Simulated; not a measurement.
# Ga4CaBaO8, a composed functional: a self-consistent calculation at fixed positions

Program: an electronic-structure code (development build), plane waves with its own PAW datasets. The cell is a slab in vacuum. It was generated, and needn't be a real material.

## Input

Lengths are in Å, energies in eV and positions fractional. Keys for the starting density, mixing and convergence are left out.

```yaml
crystal:
  lattice:
    - [5.160322, 0.0, 0.0]
    - [-2.680545, 6.30209, 0.0]
    - [0.0, 0.0, 22.38311309]
  atoms:
    - { symbol: Ga, position: [0.051054, 0.596817, 0.50262083] }
    - { symbol: Ga, position: [0.497853, 0.480435, 0.43489552] }
    - { symbol: Ga, position: [0.865937, 0.226041, 0.62024943] }
    - { symbol: Ga, position: [0.243647, 0.968526, 0.59483872] }
    - { symbol: Ca, position: [0.523508, 0.594674, 0.60311458] }
    - { symbol: Ba, position: [0.819943, 0.049991, 0.47238787] }
    - { symbol: O, position: [0.707869, 0.581489, 0.50544756] }
    - { symbol: O, position: [0.154016, 0.496881, 0.43497293] }
    - { symbol: O, position: [0.520771, 0.224103, 0.61538023] }
    - { symbol: O, position: [0.884851, 0.962527, 0.59683234] }
    - { symbol: O, position: [0.733535, 0.679876, 0.37975057] }
    - { symbol: O, position: [0.082092, 0.413507, 0.56141292] }
    - { symbol: O, position: [0.308082, 0.878999, 0.5191916] }
    - { symbol: O, position: [0.49507, 0.221798, 0.41904619] }
kpoints:
  mp_grid: { grid: [4, 3, 1], shift: [0.0, 0.0, 0.0] }
magnetization:
  spin_polarized: false
scf:
  occupations: { method: fermi_dirac }
  lower_state_search: "off"
hamiltonian:
  pseudopotentials: { kind: paw }
  xc: { exchange: { slater: 0.9, b88: 0.1 }, correlation: pbe }
efield:
  axis: 3
  dipole_correction: true
  amplitude: 0.168
basis:
  ecutwfc: 420
```

## Result

- Free energy: -26633.3981 eV per cell, -1902.3856 eV per atom (its zero depends on the PAW datasets)
- Energy extrapolated to zero smearing: -26633.1923 eV per cell
- Valence electrons: 120
- k-points at the start of the run: 7
- Spin: not polarised

Electrons near each atom are the smooth valence density's integral over a sphere (radii in Å: Ga 1.40, Ca 1.40, Ba 1.40, O 0.95). The spheres may overlap, only waves up to 11 Å⁻¹ are summed, and the values aren't ionic charges.

| Atom | Electrons |
|---|---|
| Ga 1 | 13.60 |
| Ga 2 | 13.40 |
| Ga 3 | 12.89 |
| Ga 4 | 12.93 |
| Ca 5 | 8.41 |
| Ba 6 | 7.30 |
| O 7 | 5.72 |
| O 8 | 5.62 |
| O 9 | 5.67 |
| O 10 | 5.63 |
| O 11 | 5.33 |
| O 12 | 5.65 |
| O 13 | 5.60 |
| O 14 | 5.47 |

Long-wave Fourier components of the smooth valence density, as the integral over the cell of the density times exp(-iG·r), in electrons:

| h k l | d, Å | Re | Im |
|---|---|---|---|
| 0 0 1 | 22.383 | -104 | 16.3 |
| 0 0 2 | 11.192 | 63.6 | -23.3 |
| 0 0 3 | 7.461 | -16.8 | 17.0 |
| 0 1 0 | 6.302 | -14.1 | -2.82 |
| 0 1 1 | 6.066 | 21.3 | 12.5 |
| 0 1 -1 | 6.066 | 7.18 | -12.2 |
| 0 0 4 | 5.596 | -17.8 | -1.23 |
| 0 1 2 | 5.491 | -22.6 | -13.8 |
| 0 1 -2 | 5.491 | -5.94 | 26.6 |
| 0 1 3 | 4.814 | 15.8 | 7.62 |
| 0 1 -3 | 4.814 | 11.5 | -34.4 |
| 1 -1 0 | 4.802 | -0.06 | -4.15 |
| 1 0 0 | 4.749 | -0.51 | 2.81 |
| 1 -1 1 | 4.695 | -1.12 | -3.95 |

This state isn't known to be the ground state.
